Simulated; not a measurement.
# Pd2Se2, PBEsol with spin-orbit coupling: a self-consistent calculation at fixed positions

Program: an electronic-structure code (development build), plane waves with its own PAW datasets. The cell is a crystal's, with a point defect. It was generated, and needn't be a real material.

## Input

Lengths are in Å, energies in eV and positions fractional. Keys for the starting density, mixing and convergence are left out.

```yaml
crystal:
  lattice:
    - [1.980083, 3.356792, -0.013031]
    - [-1.954665, 3.342117, -0.015738]
    - [0.003699, -0.02269, 5.347032]
  atoms:
    - { symbol: Pd, position: [0.985841, 0.02613, 0.972559], spin: 1, spin_axis: [0.00069, -0.00424, 0.99999] }
    - { symbol: Se, position: [0.051908, 0.961646, 0.496251] }
    - { symbol: Pd, position: [0.393172, 0.312349, 0.266638], spin: 1, spin_axis: [0.00069, -0.00424, 0.99999] }
    - { symbol: Se, position: [0.571066, 0.750392, 0.774835] }
kpoints:
  mp_grid: { grid: [5, 5, 4], shift: [0.5, 0.5, 0.0] }
magnetization:
  noncollinear: true
  spin_orbit: true
scf:
  occupations: { method: fermi_dirac }
hamiltonian:
  pseudopotentials: { kind: paw_fr }
  xc: pbesol
basis:
  ecutwfc: 420
```

## Result

- Free energy: -24665.2435 eV per cell, -6166.3109 eV per atom (its zero depends on the PAW datasets)
- Energy extrapolated to zero smearing: -24665.2076 eV per cell
- Valence electrons: 68
- k-points at the start of the run: 100
- Spin: spinor wavefunctions, with every site's spin moment under 0.01 μB

Electrons near each atom are the smooth valence density's integral over a sphere (radii in Å: Pd 1.40, Se 1.40). The spheres may overlap, only waves up to 11 Å⁻¹ are summed, and the values aren't ionic charges.

| Atom | Electrons |
|---|---|
| Pd 1 | 17.58 |
| Se 2 | 15.23 |
| Pd 3 | 17.34 |
| Se 4 | 15.30 |

Long-wave Fourier components of the smooth valence density, as the integral over the cell of the density times exp(-iG·r), in electrons:

| h k l | d, Å | Re | Im |
|---|---|---|---|
| 0 0 1 | 5.347 | 1.96 | 0.58 |
| 1 0 0 | 3.404 | 3.19 | -5.50 |
| 0 1 0 | 3.382 | 18.9 | 0.58 |
| 1 1 0 | 3.349 | 15.5 | -0.22 |
| 1 0 -1 | 2.876 | 12.2 | 4.67 |
| 1 0 1 | 2.867 | -11.2 | 6.79 |
| 0 1 -1 | 2.865 | 21.4 | -7.53 |
| 0 1 1 | 2.851 | -19.0 | 4.37 |
| 1 1 -1 | 2.849 | -19.9 | -2.79 |
| 1 1 1 | 2.828 | 20.1 | -2.25 |
| 0 0 2 | 2.673 | 0.10 | 9.31 |
| 1 0 -2 | 2.106 | 28.5 | -0.03 |
| 0 1 -2 | 2.103 | 18.8 | -2.26 |
| 1 0 2 | 2.099 | 28.1 | -1.05 |

This state isn't known to be the ground state.
